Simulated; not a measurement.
# SmBRh3, r2SCAN: a self-consistent calculation at fixed positions

Program: an electronic-structure code (development build), plane waves with its own PAW datasets. The cell is a known structure type with other elements put in, at an estimated volume. It was generated, and needn't be a real material.

## Input

Lengths are in Å, energies in eV and positions fractional. Keys for the starting density, mixing and convergence are left out.

```yaml
crystal:
  lattice:
    - [4.250976, 0.0, 0.0]
    - [0.0, 4.250976, 0.0]
    - [0.0, 0.0, 4.250976]
  atoms:
    - { symbol: Sm, position: [0.0, 0.0, 0.0] }
    - { symbol: B, position: [0.5, 0.5, 0.5] }
    - { symbol: Rh, position: [0.0, 0.5, 0.5] }
    - { symbol: Rh, position: [0.5, 0.0, 0.5] }
    - { symbol: Rh, position: [0.5, 0.5, 0.0] }
kpoints:
  mp_grid: { grid: [4, 4, 4], shift: [0.0, 0.0, 0.0] }
magnetization:
  spin_polarized: false
scf:
  occupations: { method: cold, width: 0.0748 }
  lower_state_search: "off"
hamiltonian:
  pseudopotentials: { kind: paw }
  xc: r2scan
basis:
  ecutwfc: 500
```

## Result

- Free energy: -27658.7394 eV per cell, -5531.7479 eV per atom (its zero depends on the PAW datasets)
- Energy extrapolated to zero smearing: -27658.7391 eV per cell
- Valence electrons: 70
- k-points at the start of the run: 10
- Spin: not polarised

Electrons near each atom are the smooth valence density's integral over a sphere (radii in Å: Sm 1.40, B 1.15, Rh 1.40). The spheres may overlap, only waves up to 11 Å⁻¹ are summed, and the values aren't ionic charges.

| Atom | Electrons |
|---|---|
| Sm 1 | 13.75 |
| B 2 | 3.26 |
| Rh 3 | 16.41 |
| Rh 4 | 16.41 |
| Rh 5 | 16.41 |

Long-wave Fourier components of the smooth valence density, as its integral over the cell times exp(-iG·r), in electrons:

| h k l | d, Å | Re | Im |
|---|---|---|---|
| 0 0 1 | 4.251 | -4.02 | 0.00 |
| 0 1 0 | 4.251 | -4.02 | 0.00 |
| 1 0 0 | 4.251 | -4.02 | 0.00 |
| 0 1 1 | 3.006 | -0.79 | 0.00 |
| 0 1 -1 | 3.006 | -0.79 | 0.00 |
| 1 0 1 | 3.006 | -0.79 | 0.00 |
| 1 0 -1 | 3.006 | -0.79 | 0.00 |
| 1 1 0 | 3.006 | -0.79 | 0.00 |
| 1 -1 0 | 3.006 | -0.79 | 0.00 |
| 1 1 1 | 2.454 | 32.3 | 0.00 |
| 1 1 -1 | 2.454 | 32.3 | 0.00 |
| 1 -1 1 | 2.454 | 32.3 | 0.00 |
| 1 -1 -1 | 2.454 | 32.3 | 0.00 |
| 0 0 2 | 2.126 | 28.0 | 0.00 |

A later search on this cell and these settings reached a state 8.6 meV per atom lower, so the state above isn't the ground state.
